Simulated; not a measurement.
# Ti3Yb, a composed functional: a self-consistent calculation at fixed positions

Program: an electronic-structure code (development build), plane waves with its own PAW datasets. The cell is a known structure type with other elements put in, at an estimated volume. It was generated, and needn't be a real material.

## Input

Lengths are in Å, energies in eV and positions fractional. Keys for the starting density, mixing and convergence are left out.

```yaml
crystal:
  lattice:
    - [4.02494754, 0.0, 0.0]
    - [0.0, 4.02494754, 0.0]
    - [0.0, 0.0, 4.02494754]
  atoms:
    - { symbol: Ti, position: [0.0, 0.5, 0.5], spin: 1.0 }
    - { symbol: Ti, position: [0.5, 0.0, 0.5], spin: 1.0 }
    - { symbol: Ti, position: [0.5, 0.5, 0.0], spin: 1.0 }
    - { symbol: Yb, position: [0.0, 0.0, 0.0], spin: 1.0 }
kpoints:
  mp_grid: { grid: [3, 3, 3], shift: [0, 0, 0] }
magnetization:
  spin_polarized: true
scf:
  occupations: { method: fermi_dirac, width: 0.0214 }
hamiltonian:
  pseudopotentials: { kind: paw }
  xc:
    exchange: pbe
    correlation: pbe
    exx: [{ coeff: 0.194, omega: 0.755 }, { coeff: 0.083 }]
basis:
  ecutwfc: 420
```

## Result

The hybrid ran on the mesh above. Its free energy and density were then corrected to a 5×5×5 mesh, by adding the change that a PBE run showed between the two meshes.

- Free energy: -21288.6983 eV per cell, -5322.1746 eV per atom (its zero depends on the PAW datasets)
- Valence electrons: 60
- k-points at the start of the run: 4
- Spin: collinear, with every site's spin moment under 0.01 μB

Electrons near each atom are the smooth valence density's integral over a sphere (radii in Å: Ti 1.40, Yb 1.40). The spheres may overlap, only waves up to 11 Å⁻¹ are summed, and the values aren't ionic charges.

| Atom | Electrons |
|---|---|
| Ti 1 | 11.13 |
| Ti 2 | 11.13 |
| Ti 3 | 11.13 |
| Yb 4 | 22.69 |

Long-wave Fourier components of the smooth valence density, as its integral over the cell times exp(-iG·r), in electrons:

| h k l | d, Å | Re | Im |
|---|---|---|---|
| 0 0 1 | 4.025 | 10.2 | 0.00 |
| 0 1 0 | 4.025 | 10.2 | 0.00 |
| 1 0 0 | 4.025 | 10.2 | 0.00 |
| 0 1 1 | 2.846 | 9.02 | 0.00 |
| 0 1 -1 | 2.846 | 9.02 | 0.00 |
| 1 0 1 | 2.846 | 9.02 | 0.00 |
| 1 0 -1 | 2.846 | 9.02 | 0.00 |
| 1 1 0 | 2.846 | 9.02 | 0.00 |
| 1 -1 0 | 2.846 | 9.02 | 0.00 |
| 1 1 1 | 2.324 | 30.8 | 0.00 |
| 1 1 -1 | 2.324 | 30.8 | 0.00 |
| 1 -1 1 | 2.324 | 30.8 | 0.00 |
| 1 -1 -1 | 2.324 | 30.8 | 0.00 |
| 0 0 2 | 2.013 | 26.5 | 0.00 |

This state isn't known to be the ground state.
